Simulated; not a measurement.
# Si2Cu2Lu2, PBE: a self-consistent calculation at fixed positions

Program: an electronic-structure code (development build), plane waves with its own PAW datasets. The cell is strained, with displaced atoms. It was generated, and needn't be a real material.

## Input

Lengths are in Å, energies in eV and positions fractional. Keys for the starting density, mixing and convergence are left out.

```yaml
crystal:
  lattice:
    - [2.112744, 3.558306, -0.024162]
    - [-2.059726, 3.527696, 0.001789]
    - [-0.044237, -0.022018, 6.976962]
  atoms:
    - { symbol: Si, position: [0.324993, 0.335159, 0.757098] }
    - { symbol: Si, position: [0.646373, 0.674521, 0.240593] }
    - { symbol: Cu, position: [0.310186, 0.333495, 0.255121] }
    - { symbol: Cu, position: [0.679852, 0.662706, 0.758239] }
    - { symbol: Lu, position: [0.014268, 0.999379, 0.003174] }
    - { symbol: Lu, position: [0.989809, 0.017, 0.503442] }
kpoints:
  mp_grid: { grid: [5, 5, 3], shift: [0.0, 0.0, 0.0] }
magnetization:
  spin_polarized: false
scf:
  occupations: { method: fermi_dirac }
  lower_state_search: "off"
hamiltonian:
  pseudopotentials: { kind: paw }
  xc: pbe
basis:
  ecutwfc: 420
```

## Result

- Free energy: -43990.4956 eV per cell, -7331.7493 eV per atom (its zero depends on the PAW datasets)
- Energy extrapolated to zero smearing: -43990.4672 eV per cell
- Valence electrons: 96
- k-points at the start of the run: 38
- Spin: not polarised

Electrons near each atom are the smooth valence density's integral over a sphere (radii in Å: Si 1.40, Cu 1.40, Lu 1.40). The spheres may overlap, only waves up to 11 Å⁻¹ are summed, and the values aren't ionic charges.

| Atom | Electrons |
|---|---|
| Si 1 | 3.53 |
| Si 2 | 3.54 |
| Cu 3 | 18.87 |
| Cu 4 | 18.87 |
| Lu 5 | 22.95 |
| Lu 6 | 22.89 |

Long-wave Fourier components of the smooth valence density, as the integral over the cell of the density times exp(-iG·r), in electrons:

| h k l | d, Å | Re | Im |
|---|---|---|---|
| 0 0 1 | 6.976 | 0.70 | 0.03 |
| 1 0 0 | 3.618 | 23.4 | -1.06 |
| 0 1 0 | 3.572 | 19.9 | -2.08 |
| 1 1 0 | 3.543 | 17.6 | -3.32 |
| 0 0 2 | 3.488 | 3.16 | 0.99 |
| 1 0 -1 | 3.231 | 25.1 | -0.97 |
| 1 0 1 | 3.194 | -25.5 | -2.19 |
| 0 1 1 | 3.189 | -23.5 | 2.72 |
| 0 1 -1 | 3.170 | 23.2 | 3.41 |
| 1 1 -1 | 3.167 | -22.1 | -2.76 |
| 1 1 1 | 3.151 | 21.6 | -0.87 |
| 1 0 -2 | 2.529 | 42.1 | 2.17 |
| 0 1 2 | 2.505 | 44.0 | -3.77 |
| 1 0 2 | 2.494 | 40.9 | -2.08 |

This state isn't known to be the ground state.
